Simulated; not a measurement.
# Ta2Gd2, PBE: a self-consistent calculation at fixed positions

Program: an electronic-structure code (development build), plane waves with its own PAW datasets. The cell is a known structure type with other elements put in, at an estimated volume. It was generated, and needn't be a real material.

## Input

Lengths are in Å, energies in eV and positions fractional. Keys for the starting density, mixing and convergence are left out.

```yaml
crystal:
  lattice:
    - [0.0, 2.81110177, 2.81110177]
    - [2.81110177, 0.0, 2.81110177]
    - [5.62220353, 5.62220353, 0.0]
  atoms:
    - { symbol: Ta, position: [0.0, 0.0, 0.0] }
    - { symbol: Ta, position: [0.0, 0.0, 0.5] }
    - { symbol: Gd, position: [0.5, 0.5, 0.25] }
    - { symbol: Gd, position: [0.5, 0.5, 0.75] }
kpoints:
  mp_grid: { grid: [6, 6, 3], shift: [0.0, 0.0, 0.0] }
magnetization:
  spin_polarized: false
scf:
  occupations: { method: fermi_dirac }
hamiltonian:
  pseudopotentials: { kind: paw }
  xc: pbe
basis:
  ecutwfc: 420
```

## Result

- Free energy: -38510.2221 eV per cell, -9627.5555 eV per atom (its zero depends on the PAW datasets)
- Energy extrapolated to zero smearing: -38509.6257 eV per cell
- Valence electrons: 62
- k-points at the start of the run: 16
- Spin: not polarised

Electrons near each atom are the smooth valence density's integral over a sphere (radii in Å: Ta 1.40, Gd 1.40). The spheres may overlap, only waves up to 11 Å⁻¹ are summed, and the values aren't ionic charges.

| Atom | Electrons |
|---|---|
| Ta 1 | 11.31 |
| Ta 2 | 11.31 |
| Gd 3 | 16.34 |
| Gd 4 | 16.34 |

Long-wave Fourier components of the smooth valence density, as its integral over the cell times exp(-iG·r), in electrons:

| h k l | d, Å | Re | Im |
|---|---|---|---|
| 1 0 0 | 3.246 | -8.19 | 0.00 |
| 0 1 0 | 3.246 | -8.19 | 0.00 |
| 1 1 2 | 3.246 | -8.19 | 0.00 |
| 0 0 2 | 3.246 | -8.19 | 0.00 |
| 1 0 2 | 2.811 | 31.8 | 0.00 |
| 1 1 0 | 2.811 | 31.8 | 0.00 |
| 0 1 2 | 2.811 | 31.8 | 0.00 |
| 1 -1 0 | 1.988 | 19.8 | 0.00 |
| 2 1 2 | 1.988 | 19.8 | 0.00 |
| 1 2 2 | 1.988 | 19.8 | 0.00 |
| 0 1 -2 | 1.988 | 19.8 | 0.00 |
| 1 0 -2 | 1.988 | 19.8 | 0.00 |
| 1 1 4 | 1.988 | 19.8 | 0.00 |
| 2 0 2 | 1.695 | -4.99 | 0.00 |

This state isn't known to be the ground state.
